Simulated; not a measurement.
# NiGe7O16, PBE: a self-consistent calculation at fixed positions

Program: an electronic-structure code (development build), plane waves with its own PAW datasets. The cell is a crystal's, with a point defect. It was generated, and needn't be a real material.

## Input

Lengths are in Å, energies in eV and positions fractional. Keys for the starting density, mixing and convergence are left out.

```yaml
crystal:
  lattice:
    - [4.40121326, 4.40121326, 0.0]
    - [-4.40121326, 4.40121326, 0.0]
    - [0.0, 0.0, 5.8096015]
  atoms:
    - { symbol: Ni, position: [0.0, 0.0, 0.0], spin: 3.0 }
    - { symbol: Ge, position: [0.0, 0.0, 0.5] }
    - { symbol: Ge, position: [0.5, 0.5, 0.0] }
    - { symbol: Ge, position: [0.5, 0.5, 0.5] }
    - { symbol: Ge, position: [0.5, 0.0, 0.25] }
    - { symbol: Ge, position: [0.5, 0.0, 0.75] }
    - { symbol: Ge, position: [0.0, 0.5, 0.25] }
    - { symbol: Ge, position: [0.0, 0.5, 0.75] }
    - { symbol: O, position: [0.304, 0.0, 0.0] }
    - { symbol: O, position: [0.304, 0.0, 0.5] }
    - { symbol: O, position: [0.804, 0.5, 0.0] }
    - { symbol: O, position: [0.804, 0.5, 0.5] }
    - { symbol: O, position: [0.696, 0.0, 0.0] }
    - { symbol: O, position: [0.696, 0.0, 0.5] }
    - { symbol: O, position: [0.196, 0.5, 0.0] }
    - { symbol: O, position: [0.196, 0.5, 0.5] }
    - { symbol: O, position: [0.5, 0.696, 0.25] }
    - { symbol: O, position: [0.5, 0.696, 0.75] }
    - { symbol: O, position: [0.0, 0.196, 0.25] }
    - { symbol: O, position: [0.0, 0.196, 0.75] }
    - { symbol: O, position: [0.5, 0.304, 0.25] }
    - { symbol: O, position: [0.5, 0.304, 0.75] }
    - { symbol: O, position: [0.0, 0.804, 0.25] }
    - { symbol: O, position: [0.0, 0.804, 0.75] }
kpoints:
  mp_grid: { grid: [3, 3, 3], shift: [0.5, 0.5, 0.5] }
magnetization:
  spin_polarized: true
scf:
  occupations: { method: fermi_dirac }
hamiltonian:
  pseudopotentials: { kind: paw }
  xc: pbe
basis:
  ecutwfc: 420
total_charge: -1
```

## Result

- Free energy: -44967.6831 eV per cell, -1873.6535 eV per atom (its zero depends on the PAW datasets)
- Energy extrapolated to zero smearing: -44967.6474 eV per cell
- Valence electrons: 213
- k-points at the start of the run: 8
- Spin: collinear

Electrons near each atom are the smooth valence density's integral over a sphere (radii in Å: Ni 1.38, Ge 1.40, O 0.95). The spheres may overlap, only waves up to 11 Å⁻¹ are summed, and the values aren't ionic charges. The spin moments are the program's own, from other spheres that don't overlap.

| Atom | Electrons | Spin moment, μB |
|---|---|---|
| Ni 1 | 18.87 | 0.76 |
| Ge 2 | 14.47 | 0.00 |
| Ge 3 | 14.47 | 0.00 |
| Ge 4 | 14.48 | 0.00 |
| Ge 5 | 14.48 | 0.00 |
| Ge 6 | 14.48 | 0.00 |
| Ge 7 | 14.47 | 0.00 |
| Ge 8 | 14.47 | 0.00 |
| O 9 | 5.79 | 0.03 |
| O 10 | 5.84 | 0.00 |
| O 11 | 5.84 | 0.00 |
| O 12 | 5.84 | 0.01 |
| O 13 | 5.79 | 0.03 |
| O 14 | 5.84 | 0.00 |
| O 15 | 5.84 | 0.00 |
| O 16 | 5.84 | 0.01 |
| O 17 | 5.84 | 0.00 |
| O 18 | 5.84 | 0.00 |
| O 19 | 5.79 | 0.02 |
| O 20 | 5.79 | 0.02 |
| O 21 | 5.84 | 0.00 |
| O 22 | 5.84 | 0.00 |
| O 23 | 5.79 | 0.02 |
| O 24 | 5.79 | 0.02 |

Long-wave Fourier components of the smooth valence density, as its integral over the cell times exp(-iG·r), in electrons:

| h k l | d, Å | Re | Im |
|---|---|---|---|
| 0 1 0 | 6.224 | 4.26 | 0.00 |
| 1 0 0 | 6.224 | 4.25 | 0.00 |
| 0 0 1 | 5.810 | 4.23 | 0.00 |
| 1 1 0 | 4.401 | 4.15 | 0.00 |
| 1 -1 0 | 4.401 | 4.15 | 0.00 |
| 0 1 1 | 4.247 | 4.20 | 0.00 |
| 0 1 -1 | 4.247 | 4.20 | 0.00 |
| 1 0 1 | 4.247 | 4.14 | 0.00 |
| 1 0 -1 | 4.247 | 4.14 | 0.00 |
| 1 1 1 | 3.508 | 4.04 | 0.00 |
| 1 1 -1 | 3.508 | 4.04 | 0.00 |
| 1 -1 1 | 3.508 | 4.04 | 0.00 |
| 1 -1 -1 | 3.508 | 4.04 | 0.00 |
| 0 2 0 | 3.112 | 88.9 | 0.00 |

This state isn't known to be the ground state.
